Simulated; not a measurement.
# I6PdRb2, a composed functional: a self-consistent calculation at fixed positions

Program: an electronic-structure code (development build), plane waves with its own PAW datasets. The cell is strained, with displaced atoms. It was generated, and needn't be a real material.

## Input

Lengths are in Å, energies in eV and positions fractional. Keys for the starting density, mixing and convergence are left out.

```yaml
crystal:
  lattice:
    - [-0.198925, 5.581664, 5.685713]
    - [5.512216, -0.059063, 5.545851]
    - [5.572232, 5.501818, -0.11908]
  atoms:
    - { symbol: I, position: [0.774671, 0.202564, 0.276068] }
    - { symbol: I, position: [0.23866, 0.743818, 0.22524] }
    - { symbol: I, position: [0.25172, 0.77619, 0.725848] }
    - { symbol: I, position: [0.778982, 0.245785, 0.758463] }
    - { symbol: I, position: [0.228565, 0.257616, 0.760391] }
    - { symbol: I, position: [0.756031, 0.723312, 0.253432] }
    - { symbol: Pd, position: [0.997415, 0.000717, 0.994635] }
    - { symbol: Rb, position: [0.235962, 0.264261, 0.234184] }
    - { symbol: Rb, position: [0.733314, 0.752871, 0.750698] }
kpoints:
  mp_grid: { grid: [3, 3, 3], shift: [0.5, 0.5, 0.5] }
magnetization:
  spin_polarized: false
scf:
  occupations: { method: fermi_dirac }
  lower_state_search: "off"
hamiltonian:
  pseudopotentials: { kind: paw }
  xc: { exchange: { rpbe: 0.39, slater: 0.61 }, correlation: pbe }
basis:
  ecutwfc: 420
```

## Result

- Free energy: -57544.3357 eV per cell, -6393.8151 eV per atom (its zero depends on the PAW datasets)
- Energy extrapolated to zero smearing: -57544.2768 eV per cell
- Valence electrons: 138
- k-points at the start of the run: 14
- Spin: not polarised

Electrons near each atom are the smooth valence density's integral over a sphere (radii in Å: I 1.40, Pd 1.40, Rb 1.40). The spheres may overlap, only waves up to 11 Å⁻¹ are summed, and the values aren't ionic charges.

| Atom | Electrons |
|---|---|
| I 1 | 15.02 |
| I 2 | 15.05 |
| I 3 | 15.01 |
| I 4 | 15.09 |
| I 5 | 15.01 |
| I 6 | 15.00 |
| Pd 7 | 17.25 |
| Rb 8 | 7.42 |
| Rb 9 | 7.43 |

Long-wave Fourier components of the smooth valence density, as its integral over the cell times exp(-iG·r), in electrons:

| h k l | d, Å | Re | Im |
|---|---|---|---|
| 1 0 0 | 6.659 | 24.7 | -0.01 |
| 0 0 1 | 6.534 | 16.0 | 0.71 |
| 0 1 0 | 6.446 | 19.1 | 0.25 |
| 1 1 1 | 6.354 | 21.8 | 0.84 |
| 1 1 0 | 5.671 | 30.2 | -4.64 |
| 0 1 1 | 5.636 | 30.2 | 1.67 |
| 1 0 1 | 5.570 | 30.5 | -3.41 |
| 1 0 -1 | 4.092 | 0.22 | -2.71 |
| 1 -1 0 | 4.011 | 1.04 | 7.40 |
| 2 1 1 | 3.979 | 1.33 | -1.82 |
| 0 1 -1 | 3.968 | -1.75 | -2.09 |
| 1 1 2 | 3.914 | 1.47 | 1.96 |
| 1 2 1 | 3.909 | 0.26 | -1.68 |
| 2 1 0 | 3.466 | 15.7 | -0.07 |

This state isn't known to be the ground state.
